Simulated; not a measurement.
# NBH4, r2SCAN: a self-consistent calculation at fixed positions

Program: an electronic-structure code (development build), plane waves with its own PAW datasets. The system is an isolated atom, molecule or cluster in a periodic box.

## Input

Lengths are in Å, energies in eV and positions fractional. Keys for the starting density, mixing and convergence are left out.

```yaml
crystal:
  lattice:
    - [9.402031, 0.0, 0.0]
    - [0.0, 10.0932, 0.0]
    - [0.0, 0.0, 9.588546]
  atoms:
    - { symbol: "N", position: [0.451243278, 0.426019728, 0.4886107] }
    - { symbol: B, position: [0.493372248, 0.556157036, 0.566401117] }
    - { symbol: H, position: [0.549723846, 0.371678956, 0.477767734] }
    - { symbol: H, position: [0.418522536, 0.442804216, 0.391240745] }
    - { symbol: H, position: [0.600997911, 0.569255303, 0.608759255] }
    - { symbol: H, position: [0.399002089, 0.628321044, 0.57910191] }
kpoints:
  mp_grid: { grid: [1, 1, 1], shift: [0.0, 0.0, 0.0] }
magnetization:
  spin_polarized: false
scf:
  occupations: { method: fermi_dirac, width: 0.0123 }
  lower_state_search: "off"
hamiltonian:
  pseudopotentials: { kind: paw }
  xc: r2scan
total_charge: -1
basis:
  ecutwfc: 500
```

## Result

- Free energy: -606.8397 eV per cell, -101.1399 eV per atom (its zero depends on the PAW datasets)
- Energy extrapolated to zero smearing: -606.8311 eV per cell
- Valence electrons: 13
- k-points at the start of the run: 1
- Spin: not polarised

Electrons near each atom are the smooth valence density's integral over a sphere (radii in Å: N 1.02, B 1.15, H 0.66). The spheres may overlap, only waves up to 11 Å⁻¹ are summed, and the values aren't ionic charges.

| Atom | Electrons |
|---|---|
| N 1 | 5.31 |
| B 2 | 3.46 |
| H 3 | 0.86 |
| H 4 | 0.99 |
| H 5 | 0.88 |
| H 6 | 0.84 |

Long-wave Fourier components of the smooth valence density, as its integral over the cell times exp(-iG·r), in electrons:

| h k l | d, Å | Re | Im |
|---|---|---|---|
| 0 1 0 | 10.093 | -9.99 | -1.15 |
| 0 0 1 | 9.588 | -10.6 | 1.09 |
| 1 0 0 | 9.402 | -10.5 | -1.77 |
| 0 1 1 | 6.952 | 7.53 | 0.33 |
| 0 1 -1 | 6.952 | 10.2 | 2.23 |
| 1 1 0 | 6.880 | 8.38 | 2.61 |
| 1 -1 0 | 6.880 | 9.28 | 0.35 |
| 1 0 1 | 6.713 | 9.09 | 0.73 |
| 1 0 -1 | 6.713 | 9.74 | 2.71 |
| 1 1 1 | 5.590 | -5.96 | -1.74 |
| 1 1 -1 | 5.590 | -8.96 | -3.61 |
| 1 -1 1 | 5.590 | -9.06 | 0.50 |
| 1 -1 -1 | 5.590 | -7.50 | -0.81 |
| 0 2 0 | 5.047 | 5.35 | 1.86 |

This state isn't known to be the ground state.
